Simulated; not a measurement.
# H2Y2C, a composed functional: a self-consistent calculation at fixed positions

Program: an electronic-structure code (development build), plane waves with its own PAW datasets. The cell is a slab in vacuum. It was generated, and needn't be a real material.

## Input

Lengths are in Å, energies in eV and positions fractional. Keys for the starting density, mixing and convergence are left out.

```yaml
crystal:
  lattice:
    - [3.696425, 0.0, 0.0]
    - [1.888635, 3.220572, 0.0]
    - [0.0, 0.0, 13.12828]
  atoms:
    - { symbol: H, position: [0.299089, 0.429109, 0.337299] }
    - { symbol: H, position: [0.712234, 0.68502, 0.236854] }
    - { symbol: "Y", position: [0.334261, 0.341914, 0.156405] }
    - { symbol: "Y", position: [0.59509, 0.711148, 0.412057] }
    - { symbol: C, position: [0.056051, 0.048711, 0.067313] }
kpoints:
  mp_grid: { grid: [6, 6, 1], shift: [0.0, 0.0, 0.0] }
magnetization:
  spin_polarized: false
scf:
  occupations: { method: gaussian, width: 0.0148 }
  lower_state_search: "off"
hamiltonian:
  pseudopotentials: { kind: paw }
  xc: { exchange: r2scan, correlation: pbe }
basis:
  ecutwfc: 500
```

## Result

- Free energy: -7999.2058 eV per cell, -1599.8412 eV per atom (its zero depends on the PAW datasets)
- Energy extrapolated to zero smearing: -7999.2048 eV per cell
- Valence electrons: 28
- k-points at the start of the run: 20
- Spin: not polarised

Electrons near each atom are the smooth valence density's integral over a sphere (radii in Å: H 0.66, Y 1.40, C 1.06). The spheres may overlap, only waves up to 11 Å⁻¹ are summed, and the values aren't ionic charges.

| Atom | Electrons |
|---|---|
| H 1 | 0.67 |
| H 2 | 0.67 |
| Y 3 | 8.95 |
| Y 4 | 8.71 |
| C 5 | 3.37 |

Long-wave Fourier components of the smooth valence density, as its integral over the cell times exp(-iG·r), in electrons:

| h k l | d, Å | Re | Im |
|---|---|---|---|
| 0 0 1 | 13.128 | 0.14 | -17.6 |
| 0 0 2 | 6.564 | 1.58 | -2.26 |
| 0 0 3 | 4.376 | -4.91 | -11.0 |
| 0 0 4 | 3.282 | -7.75 | 5.88 |
| 1 1 0 | 3.223 | -3.19 | -1.44 |
| 0 1 0 | 3.221 | -3.00 | 0.24 |
| 1 0 0 | 3.189 | -5.33 | -2.55 |
| 1 1 1 | 3.130 | 2.74 | 8.00 |
| 1 1 -1 | 3.130 | 0.75 | 2.21 |
| 0 1 1 | 3.128 | 0.86 | -4.24 |
| 0 1 -1 | 3.128 | 2.68 | -10.5 |
| 1 0 1 | 3.099 | 1.76 | -1.47 |
| 1 0 -1 | 3.099 | 6.75 | -9.53 |
| 1 1 2 | 2.893 | 8.35 | -5.48 |

This state isn't known to be the ground state.
